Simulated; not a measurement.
# Co8Ga8Er8, revPBE: a self-consistent calculation at fixed positions

Program: an electronic-structure code (development build), plane waves with its own PAW datasets. The cell is strained, with displaced atoms. It was generated, and needn't be a real material.

## Input

Lengths are in Å, energies in eV and positions fractional. Keys for the starting density, mixing and convergence are left out.

```yaml
crystal:
  lattice:
    - [7.264199, 4.894963, 0.047618]
    - [-6.848206, 4.228131, -0.259295]
    - [0.15361, -0.169828, 6.82278]
  atoms:
    - { symbol: Co, position: [0.021986, 0.231856, 0.615404] }
    - { symbol: Co, position: [0.535702, 0.735387, 0.603761] }
    - { symbol: Co, position: [0.732663, 0.029009, 0.13139] }
    - { symbol: Co, position: [0.228554, 0.516483, 0.089852] }
    - { symbol: Co, position: [0.77134, 0.467639, 0.892753] }
    - { symbol: Co, position: [0.27792, 0.969244, 0.889652] }
    - { symbol: Co, position: [0.471119, 0.275283, 0.391327] }
    - { symbol: Co, position: [0.970943, 0.782345, 0.387092] }
    - { symbol: Ga, position: [0.198467, 0.030737, 0.598575] }
    - { symbol: Ga, position: [0.712839, 0.523364, 0.579027] }
    - { symbol: Ga, position: [0.545508, 0.200157, 0.05776] }
    - { symbol: Ga, position: [0.032426, 0.698714, 0.083791] }
    - { symbol: Ga, position: [0.974495, 0.297969, 0.923378] }
    - { symbol: Ga, position: [0.457737, 0.808598, 0.929802] }
    - { symbol: Ga, position: [0.294874, 0.470721, 0.42246] }
    - { symbol: Ga, position: [0.786323, 0.954367, 0.436048] }
    - { symbol: Er, position: [0.130436, 0.140416, 0.184539] }
    - { symbol: Er, position: [0.62813, 0.624874, 0.171378] }
    - { symbol: Er, position: [0.625267, 0.128614, 0.680075] }
    - { symbol: Er, position: [0.129796, 0.636753, 0.690585] }
    - { symbol: Er, position: [0.884025, 0.363487, 0.301177] }
    - { symbol: Er, position: [0.383247, 0.864271, 0.313979] }
    - { symbol: Er, position: [0.364226, 0.382097, 0.821847] }
    - { symbol: Er, position: [0.853743, 0.889081, 0.795744] }
kpoints:
  mp_grid: { grid: [3, 3, 3], shift: [0.5, 0.0, 0.0] }
magnetization:
  spin_polarized: false
scf:
  occupations: { method: fermi_dirac, width: 0.0228 }
  lower_state_search: "off"
hamiltonian:
  pseudopotentials: { kind: paw }
  xc: revpbe
basis:
  ecutwfc: 420
```

## Result

- Free energy: -168091.4130 eV per cell, -7003.8089 eV per atom (its zero depends on the PAW datasets)
- Energy extrapolated to zero smearing: -168091.1475 eV per cell
- Valence electrons: 416
- k-points at the start of the run: 14
- Spin: not polarised

Electrons near each atom are the smooth valence density's integral over a sphere (radii in Å: Co 1.39, Ga 1.40, Er 1.40). The spheres may overlap, only waves up to 11 Å⁻¹ are summed, and the values aren't ionic charges.

| Atom | Electrons |
|---|---|
| Co 1 | 16.70 |
| Co 2 | 16.64 |
| Co 3 | 16.64 |
| Co 4 | 16.73 |
| Co 5 | 16.66 |
| Co 6 | 16.70 |
| Co 7 | 16.50 |
| Co 8 | 16.62 |
| Ga 9 | 12.21 |
| Ga 10 | 12.18 |
| Ga 11 | 12.21 |
| Ga 12 | 12.20 |
| Ga 13 | 12.38 |
| Ga 14 | 12.26 |
| Ga 15 | 12.21 |
| Ga 16 | 12.39 |
| Er 17 | 20.04 |
| Er 18 | 20.06 |
| Er 19 | 20.10 |
| Er 20 | 20.08 |
| Er 21 | 20.11 |
| Er 22 | 20.06 |
| Er 23 | 20.12 |
| Er 24 | 20.10 |

Long-wave Fourier components of the smooth valence density, as its integral over the cell times exp(-iG·r), in electrons:

| h k l | d, Å | Re | Im |
|---|---|---|---|
| 1 0 0 | 7.980 | -0.67 | 1.91 |
| 0 1 0 | 7.321 | 1.15 | -2.52 |
| 1 -1 0 | 7.028 | -3.01 | 12.6 |
| 0 0 1 | 6.811 | 2.96 | 3.04 |
| 1 0 -1 | 5.227 | -3.05 | -5.19 |
| 0 1 -1 | 5.160 | -7.03 | -7.48 |
| 1 0 1 | 5.136 | 0.96 | -6.07 |
| 1 -1 1 | 5.012 | -8.33 | -1.44 |
| 0 1 1 | 4.830 | -7.70 | -2.06 |
| 1 -1 -1 | 4.779 | -13.7 | 1.45 |
| 1 1 0 | 4.542 | -2.93 | 0.32 |
| 2 -1 0 | 4.334 | 2.28 | 3.55 |
| 1 -2 0 | 4.013 | -3.37 | 3.91 |
| 2 0 0 | 3.990 | -6.22 | -1.01 |

This state isn't known to be the ground state.
